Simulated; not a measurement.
# Li2Br2, PBE: a self-consistent calculation at fixed positions

Program: an electronic-structure code (development build), plane waves with its own PAW datasets. The cell is strained, with displaced atoms. It was generated, and needn't be a real material.

## Input

Lengths are in Å, energies in eV and positions fractional. Keys for the starting density, mixing and convergence are left out.

```yaml
crystal:
  lattice:
    - [-2.732431, 0.059166, 2.681597]
    - [2.845928, -0.025051, 2.795095]
    - [-0.084217, 5.572463, 0.034115]
  atoms:
    - { symbol: Li, position: [0.957063, 0.998839, 0.987832] }
    - { symbol: Li, position: [0.510854, 0.491656, 0.502309] }
    - { symbol: Br, position: [0.996772, 0.976982, 0.500385] }
    - { symbol: Br, position: [0.478972, 0.491107, 0.011959] }
kpoints:
  mp_grid: { grid: [5, 5, 3], shift: [0.0, 0.0, 0.0] }
magnetization:
  spin_polarized: false
scf:
  occupations: { method: fermi_dirac }
  lower_state_search: "off"
hamiltonian:
  pseudopotentials: { kind: paw }
  xc: pbe
basis:
  ecutwfc: 420
```

## Result

- Free energy: -5981.8875 eV per cell, -1495.4719 eV per atom (its zero depends on the PAW datasets)
- Energy extrapolated to zero smearing: -5981.8875 eV per cell
- Valence electrons: 20
- k-points at the start of the run: 38
- Spin: not polarised

Electrons near each atom are the smooth valence density's integral over a sphere (radii in Å: Li 1.40, Br 1.40). The spheres may overlap, only waves up to 11 Å⁻¹ are summed, and the values aren't ionic charges.

| Atom | Electrons |
|---|---|
| Li 1 | 2.50 |
| Li 2 | 2.50 |
| Br 3 | 6.13 |
| Br 4 | 6.13 |

Long-wave Fourier components of the smooth valence density, as its integral over the cell times exp(-iG·r), in electrons:

| h k l | d, Å | Re | Im |
|---|---|---|---|
| 0 0 1 | 5.570 | -0.02 | -0.18 |
| 0 1 0 | 3.988 | -0.04 | 0.29 |
| 1 0 0 | 3.826 | -0.04 | 0.24 |
| 0 1 -1 | 3.262 | -2.88 | -0.96 |
| 0 1 1 | 3.224 | -2.80 | -0.18 |
| 1 0 1 | 3.200 | -2.87 | 0.25 |
| 1 0 -1 | 3.110 | -2.46 | -0.46 |
| 1 -1 0 | 2.786 | 8.32 | 0.13 |
| 0 0 2 | 2.785 | 8.37 | -0.16 |
| 1 1 0 | 2.736 | 8.03 | 1.27 |
| 1 -1 1 | 2.523 | -0.07 | 1.03 |
| 1 1 1 | 2.469 | -0.09 | 0.54 |
| 1 -1 -1 | 2.462 | -0.03 | 0.96 |
| 1 1 -1 | 2.443 | -0.07 | 0.49 |

This state isn't known to be the ground state.
